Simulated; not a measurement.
# Pt2Si2Gd, a composed functional: a self-consistent calculation at fixed positions

Program: an electronic-structure code (development build), plane waves with its own PAW datasets. The cell is a known structure type with other elements put in, then strained and with its atoms displaced. It was generated, and needn't be a real material.

## Input

Lengths are in Å, energies in eV and positions fractional. Keys for the starting density, mixing and convergence are left out.

```yaml
crystal:
  lattice:
    - [0.000473, 4.123913, -0.041746]
    - [4.128696, 0.000473, 0.041834]
    - [2.016255, 2.110422, -4.895035]
  atoms:
    - { symbol: Pt, position: [0.793512, 0.224735, 0.496374] }
    - { symbol: Pt, position: [0.245794, 0.765474, 0.494244] }
    - { symbol: Si, position: [0.372151, 0.393222, 0.234272] }
    - { symbol: Si, position: [0.613544, 0.610333, 0.779552] }
    - { symbol: Gd, position: [0.012971, 0.006147, 0.005745], spin: 7.0 }
kpoints:
  mp_grid: { grid: [5, 5, 4], shift: [0, 0, 0] }
magnetization:
  spin_polarized: true
scf:
  occupations: { method: fermi_dirac, width: 0.0625 }
hamiltonian:
  pseudopotentials: { kind: paw }
  xc: { preset: r2scan0, exx: 0.371 }
basis:
  ecutwfc: 500
```

## Result

- Free energy: -35689.5541 eV per cell, -7137.9108 eV per atom (its zero depends on the PAW datasets)
- Energy extrapolated to zero smearing: -35689.5539 eV per cell
- Valence electrons: 62
- k-points at the start of the run: 51
- Spin: collinear
- Total spin moment of the cell: about 7.1 μB

Electrons near each atom are the smooth valence density's integral over a sphere (radii in Å: Pt 1.40, Si 1.40, Gd 1.40). The spheres may overlap, only waves up to 11 Å⁻¹ are summed, and the values aren't ionic charges. The spin moments are the program's own, from other spheres that don't overlap.

| Atom | Electrons | Spin moment, μB |
|---|---|---|
| Pt 1 | 17.42 | -0.01 |
| Pt 2 | 17.37 | 0.02 |
| Si 3 | 4.13 | -0.02 |
| Si 4 | 3.88 | -0.02 |
| Gd 5 | 15.65 | 7.07 |

Long-wave Fourier components of the smooth valence density, as its integral over the cell times exp(-iG·r), in electrons:

| h k l | d, Å | Re | Im |
|---|---|---|---|
| 0 0 1 | 4.894 | -14.6 | -1.43 |
| 0 1 0 | 3.831 | 12.9 | -0.34 |
| 1 0 1 | 3.827 | 5.31 | -1.08 |
| 0 1 1 | 3.777 | 6.45 | -0.97 |
| 1 0 0 | 3.773 | 13.5 | -1.61 |
| 1 1 1 | 2.918 | -9.34 | -0.22 |
| 1 -1 0 | 2.917 | -8.19 | 2.88 |
| 0 1 -1 | 2.585 | 7.02 | 0.01 |
| 1 0 2 | 2.584 | 12.4 | -1.57 |
| 1 -1 1 | 2.537 | 26.4 | -2.89 |
| 0 1 2 | 2.535 | 11.3 | -0.85 |
| 1 0 -1 | 2.534 | 6.74 | 0.06 |
| 1 1 0 | 2.506 | 26.6 | -2.71 |
| 1 1 2 | 2.506 | 26.6 | -2.27 |

This state isn't known to be the ground state.
